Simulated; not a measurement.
# Eu2In4Se8, a composed functional: a self-consistent calculation at fixed positions

Program: an electronic-structure code (development build), plane waves with its own PAW datasets. The cell is a known structure type with other elements put in, at an estimated volume. It was generated, and needn't be a real material.

## Input

Lengths are in Å, energies in eV and positions fractional. Keys for the starting density, mixing and convergence are left out.

```yaml
crystal:
  lattice:
    - [3.37525, 5.499059, 0.0]
    - [3.37525, -5.499059, 0.0]
    - [0.0, 0.0, -11.053812]
  atoms:
    - { symbol: Eu, position: [0.0, 0.0, 0.75] }
    - { symbol: Eu, position: [0.0, 0.0, 0.25] }
    - { symbol: In, position: [0.73139, 0.26307, 0.5] }
    - { symbol: In, position: [0.26861, 0.73693, 0.5] }
    - { symbol: In, position: [0.26307, 0.73139, 0.0] }
    - { symbol: In, position: [0.73693, 0.26861, 0.0] }
    - { symbol: Se, position: [0.29417, 0.16133, 0.0] }
    - { symbol: Se, position: [0.70583, 0.83867, 0.0] }
    - { symbol: Se, position: [0.16133, 0.29417, 0.5] }
    - { symbol: Se, position: [0.83867, 0.70583, 0.5] }
    - { symbol: Se, position: [0.5, 0.0, 0.6848] }
    - { symbol: Se, position: [0.0, 0.5, 0.8152] }
    - { symbol: Se, position: [0.5, 0.0, 0.3152] }
    - { symbol: Se, position: [0.0, 0.5, 0.1848] }
kpoints:
  mp_grid: { grid: [3, 3, 2], shift: [0.5, 0.5, 0.5] }
magnetization:
  spin_polarized: false
scf:
  occupations: { method: fermi_dirac }
  lower_state_search: "off"
hamiltonian:
  pseudopotentials: { kind: paw }
  xc: { exchange: { rpbe: 0.47, rpw86: 0.53 }, correlation: pbe }
basis:
  ecutwfc: 420
```

## Result

- Free energy: -84035.8008 eV per cell, -6002.5572 eV per atom (its zero depends on the PAW datasets)
- Energy extrapolated to zero smearing: -84035.0936 eV per cell
- Valence electrons: 214
- k-points at the start of the run: 4
- Spin: not polarised

Electrons near each atom are the smooth valence density's integral over a sphere (radii in Å: Eu 1.40, In 1.40, Se 1.40). The spheres may overlap, only waves up to 11 Å⁻¹ are summed, and the values aren't ionic charges.

| Atom | Electrons |
|---|---|
| Eu 1 | 14.64 |
| Eu 2 | 14.64 |
| In 3 | 11.48 |
| In 4 | 11.48 |
| In 5 | 11.48 |
| In 6 | 11.48 |
| Se 7 | 15.02 |
| Se 8 | 15.02 |
| Se 9 | 15.02 |
| Se 10 | 15.02 |
| Se 11 | 15.02 |
| Se 12 | 15.02 |
| Se 13 | 15.02 |
| Se 14 | 15.02 |

Long-wave Fourier components of the smooth valence density, as its integral over the cell times exp(-iG·r), in electrons:

| h k l | d, Å | Re | Im |
|---|---|---|---|
| 0 1 0 | 5.753 | 30.9 | 0.00 |
| 1 0 0 | 5.753 | 30.9 | 0.00 |
| 0 0 2 | 5.527 | 33.1 | 0.00 |
| 1 -1 0 | 5.499 | -32.8 | 0.00 |
| 0 1 1 | 5.103 | -0.55 | 0.00 |
| 0 1 -1 | 5.103 | -0.55 | 0.00 |
| 1 0 1 | 5.103 | 0.55 | 0.00 |
| 1 0 -1 | 5.103 | 0.55 | 0.00 |
| 0 1 2 | 3.986 | -20.8 | 0.00 |
| 0 1 -2 | 3.986 | -20.8 | 0.00 |
| 1 0 2 | 3.986 | -20.8 | 0.00 |
| 1 0 -2 | 3.986 | -20.8 | 0.00 |
| 1 -1 2 | 3.898 | 9.13 | 0.00 |
| 1 -1 -2 | 3.898 | 9.13 | 0.00 |

A later search on this cell and these settings reached a state 6.5 meV per atom lower, so the state above isn't the ground state.
